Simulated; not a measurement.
# CaTl3CsHgN3O6, r2SCAN: a self-consistent calculation at fixed positions

Program: an electronic-structure code (development build), plane waves with its own PAW datasets. The cell is a stack of two films. It was generated, and needn't be a real material.

## Input

Lengths are in Å, energies in eV and positions fractional. Keys for the starting density, mixing and convergence are left out.

```yaml
crystal:
  lattice:
    - [5.329439, 0.038625, -0.063072]
    - [0.038625, 5.613615, -0.046618]
    - [-0.140928, -0.104163, 11.118642]
  atoms:
    - { symbol: Ca, position: [0.448549, 0.389826, 0.092655] }
    - { symbol: Tl, position: [0.465085, 0.842766, 0.268747] }
    - { symbol: Tl, position: [0.938605, 0.359028, 0.274238] }
    - { symbol: Tl, position: [0.971368, 0.891936, 0.087443] }
    - { symbol: Cs, position: [0.992707, 0.708465, 0.491288] }
    - { symbol: Hg, position: [0.5536, 0.180138, 0.737493] }
    - { symbol: "N", position: [0.531684, 0.224154, 0.483927] }
    - { symbol: "N", position: [0.052653, 0.206125, 0.745994] }
    - { symbol: "N", position: [0.514957, 0.705515, 0.760625] }
    - { symbol: O, position: [0.301087, 0.245573, 0.47828] }
    - { symbol: O, position: [0.802088, 0.201062, 0.46928] }
    - { symbol: O, position: [0.02396, 0.942625, 0.748353] }
    - { symbol: O, position: [0.009718, 0.451439, 0.745662] }
    - { symbol: O, position: [0.528985, 0.698523, 0.61559] }
    - { symbol: O, position: [0.53047, 0.717748, 0.889645] }
kpoints:
  mp_grid: { grid: [4, 3, 2], shift: [0.5, 0.0, 0.5] }
magnetization:
  spin_polarized: false
scf:
  occupations: { method: fermi_dirac }
  lower_state_search: "off"
hamiltonian:
  pseudopotentials: { kind: paw }
  xc: r2scan
basis:
  ecutwfc: 500
```

## Result

- Free energy: -60251.2728 eV per cell, -4016.7515 eV per atom (its zero depends on the PAW datasets)
- Energy extrapolated to zero smearing: -60251.0112 eV per cell
- Valence electrons: 129
- k-points at the start of the run: 12
- Spin: not polarised

Electrons near each atom are the smooth valence density's integral over a sphere (radii in Å: Ca 1.40, Tl 1.40, Cs 1.40, Hg 1.40, N 1.02, O 0.95). The spheres may overlap, only waves up to 11 Å⁻¹ are summed, and the values aren't ionic charges.

| Atom | Electrons |
|---|---|
| Ca 1 | 8.26 |
| Tl 2 | 11.25 |
| Tl 3 | 11.27 |
| Tl 4 | 11.20 |
| Cs 5 | 6.72 |
| Hg 6 | 18.44 |
| N 7 | 5.47 |
| N 8 | 4.94 |
| N 9 | 4.67 |
| O 10 | 5.88 |
| O 11 | 5.55 |
| O 12 | 5.45 |
| O 13 | 5.57 |
| O 14 | 5.41 |
| O 15 | 5.54 |

Long-wave Fourier components of the smooth valence density, as its integral over the cell times exp(-iG·r), in electrons:

| h k l | d, Å | Re | Im |
|---|---|---|---|
| 0 0 1 | 11.115 | -11.0 | 9.53 |
| 0 1 0 | 5.612 | 6.50 | -11.1 |
| 0 0 2 | 5.558 | -26.7 | -8.93 |
| 1 0 0 | 5.328 | -11.9 | 7.65 |
| 0 1 -1 | 5.045 | -6.23 | 7.47 |
| 0 1 1 | 4.975 | 8.55 | 16.9 |
| 1 0 -1 | 4.851 | 4.12 | 10.7 |
| 1 0 1 | 4.760 | -1.87 | -14.7 |
| 0 1 -2 | 3.984 | -5.61 | 8.44 |
| 0 1 2 | 3.915 | -2.11 | 4.84 |
| 1 0 -2 | 3.894 | 6.83 | -3.02 |
| 1 1 0 | 3.891 | 2.27 | 2.45 |
| 1 -1 0 | 3.838 | -4.61 | 1.25 |
| 1 0 2 | 3.800 | 4.41 | -3.17 |

This state isn't known to be the ground state.
